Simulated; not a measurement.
# MnPtSb, a composed functional: a self-consistent calculation at fixed positions

Program: an electronic-structure code (development build), plane waves with its own PAW datasets. The cell matches entry 1537973 of the Crystallography Open Database, at 1.023 times its volume per atom.

## Input

Lengths are in Å, energies in eV and positions fractional. Keys for the starting density, mixing and convergence are left out.

```yaml
crystal:
  lattice:
    - [0.0, 3.1285243, 3.1285243]
    - [3.1285243, 0.0, 3.1285243]
    - [3.1285243, 3.1285243, 0.0]
  atoms:
    - { symbol: Mn, position: [0.25, 0.25, 0.25], spin: 4.5 }
    - { symbol: Pt, position: [0.5, 0.5, 0.5], spin: 0.0 }
    - { symbol: Sb, position: [0.0, 0.0, 0.0], spin: 0.0 }
kpoints:
  mp_grid: { grid: [3, 3, 3], shift: [0, 0, 0] }
magnetization:
  spin_polarized: true
scf:
  occupations: { method: fermi_dirac }
hamiltonian:
  pseudopotentials: { kind: paw }
  xc: { preset: r2scan0, exx: 0.334 }
basis:
  ecutwfc: 500
```

## Result

The hybrid ran on the mesh above. Its free energy and density were then corrected to a 5×5×5 mesh, by adding the change that an r2SCAN run showed between the two meshes.

- Free energy: -22934.0843 eV per cell, -7644.6948 eV per atom (its zero depends on the PAW datasets)
- Valence electrons: 48
- k-points at the start of the run: 4
- Spin: collinear
- Total spin moment of the cell: about 4.1 μB

Electrons near each atom are the smooth valence density's integral over a sphere (radii in Å: Mn 1.40, Pt 1.40, Sb 1.40). The spheres may overlap, only waves up to 11 Å⁻¹ are summed, and the values aren't ionic charges. The spin moments are the program's own, from other spheres that don't overlap.

| Atom | Electrons | Spin moment, μB |
|---|---|---|
| Mn 1 | 14.27 | 4.24 |
| Pt 2 | 16.99 | -0.05 |
| Sb 3 | 13.12 | -0.25 |

Long-wave Fourier components of the smooth valence density, as its integral over the cell times exp(-iG·r), in electrons:

| h k l | d, Å | Re | Im |
|---|---|---|---|
| 0 0 1 | 3.612 | -2.52 | -11.4 |
| 0 1 0 | 3.612 | -2.52 | -11.4 |
| 1 0 0 | 3.612 | -2.52 | -11.4 |
| 1 1 1 | 3.612 | -2.52 | 11.4 |
| 0 1 1 | 3.128 | 9.90 | 0.00 |
| 1 0 1 | 3.128 | 9.90 | 0.00 |
| 1 1 0 | 3.128 | 9.90 | 0.00 |
| 0 1 -1 | 2.212 | 22.4 | 0.00 |
| 1 0 -1 | 2.212 | 22.4 | 0.00 |
| 1 1 2 | 2.212 | 22.4 | 0.00 |
| 1 -1 0 | 2.212 | 22.4 | 0.00 |
| 1 2 1 | 2.212 | 22.4 | 0.00 |
| 2 1 1 | 2.212 | 22.4 | 0.00 |
| 0 1 2 | 1.887 | -0.30 | 7.05 |

This state isn't known to be the ground state.
